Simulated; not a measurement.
# BiNaF6Co2Cr4, PBE: a self-consistent calculation at fixed positions

Program: an electronic-structure code (development build), plane waves with its own PAW datasets. The cell is a stack of two films. It was generated, and needn't be a real material.

## Input

Lengths are in Å, energies in eV and positions fractional. Keys for the starting density, mixing and convergence are left out.

```yaml
crystal:
  lattice:
    - [5.739343, -0.002921, 0.013829]
    - [-2.872344, 5.270938, 0.000693]
    - [0.024239, 0.01457, 10.09884]
  atoms:
    - { symbol: Bi, position: [0.212969, 0.486066, 0.04894] }
    - { symbol: Na, position: [0.885522, 0.847412, 0.273998] }
    - { symbol: F, position: [0.150749, 0.603527, 0.22728] }
    - { symbol: F, position: [0.635237, 0.754149, 0.061958] }
    - { symbol: F, position: [0.535887, 0.511439, 0.414505] }
    - { symbol: F, position: [0.611209, 0.087391, 0.32319] }
    - { symbol: F, position: [0.79643, 0.255637, 0.037743] }
    - { symbol: F, position: [0.257283, 0.210359, 0.13396] }
    - { symbol: Co, position: [0.325928, 0.548748, 0.783474], spin: 3.0 }
    - { symbol: Co, position: [0.992046, 0.872889, 0.893928], spin: 3.0 }
    - { symbol: Cr, position: [0.336166, 0.068563, 0.58663], spin: 3.0 }
    - { symbol: Cr, position: [0.808772, 0.563722, 0.579871], spin: 3.0 }
    - { symbol: Cr, position: [0.824805, 0.039229, 0.585223], spin: 3.0 }
    - { symbol: Cr, position: [0.636426, 0.208661, 0.834241], spin: 3.0 }
kpoints:
  mp_grid: { grid: [4, 4, 2], shift: [0.0, 0.0, 0.5] }
magnetization:
  spin_polarized: true
scf:
  occupations: { method: fermi_dirac }
hamiltonian:
  pseudopotentials: { kind: paw }
  xc: pbe
basis:
  ecutwfc: 420
```

## Result

- Free energy: -42484.5352 eV per cell, -3034.6097 eV per atom (its zero depends on the PAW datasets)
- Energy extrapolated to zero smearing: -42484.4308 eV per cell
- Valence electrons: 156
- k-points at the start of the run: 16
- Spin: collinear
- Total spin moment of the cell: about 4.4 μB

Electrons near each atom are the smooth valence density's integral over a sphere (radii in Å: Bi 1.40, Na 1.40, F 0.96, Co 1.39, Cr 1.40). The spheres may overlap, only waves up to 11 Å⁻¹ are summed, and the values aren't ionic charges. The spin moments are the program's own, from other spheres that don't overlap.

| Atom | Electrons | Spin moment, μB |
|---|---|---|
| Bi 1 | 12.98 | 0.01 |
| Na 2 | 8.14 | 0.00 |
| F 3 | 6.67 | 0.02 |
| F 4 | 6.67 | 0.02 |
| F 5 | 6.59 | 0.01 |
| F 6 | 6.55 | -0.03 |
| F 7 | 6.69 | 0.02 |
| F 8 | 6.70 | 0.02 |
| Co 9 | 15.85 | 2.01 |
| Co 10 | 15.70 | 2.11 |
| Cr 11 | 12.73 | -3.84 |
| Cr 12 | 12.75 | -3.30 |
| Cr 13 | 12.75 | 3.84 |
| Cr 14 | 12.70 | 3.42 |

Long-wave Fourier components of the smooth valence density, as its integral over the cell times exp(-iG·r), in electrons:

| h k l | d, Å | Re | Im |
|---|---|---|---|
| 0 0 1 | 10.099 | 9.96 | 19.2 |
| 0 1 0 | 5.269 | -0.97 | 0.59 |
| 0 0 2 | 5.049 | 5.31 | -8.91 |
| 1 -1 0 | 5.043 | 8.82 | 2.84 |
| 1 0 0 | 5.038 | 1.75 | 6.92 |
| 0 1 1 | 4.677 | -6.65 | 3.92 |
| 0 1 -1 | 4.666 | -14.1 | -0.77 |
| 1 0 1 | 4.518 | 9.81 | -19.2 |
| 1 -1 1 | 4.516 | 5.02 | 16.1 |
| 1 -1 -1 | 4.506 | -7.77 | 20.2 |
| 1 0 -1 | 4.498 | 11.2 | -12.6 |
| 0 1 2 | 3.651 | -4.87 | -3.37 |
| 0 1 -2 | 3.640 | 12.0 | -7.38 |
| 1 0 2 | 3.576 | -0.11 | 7.70 |

This state isn't known to be the ground state.
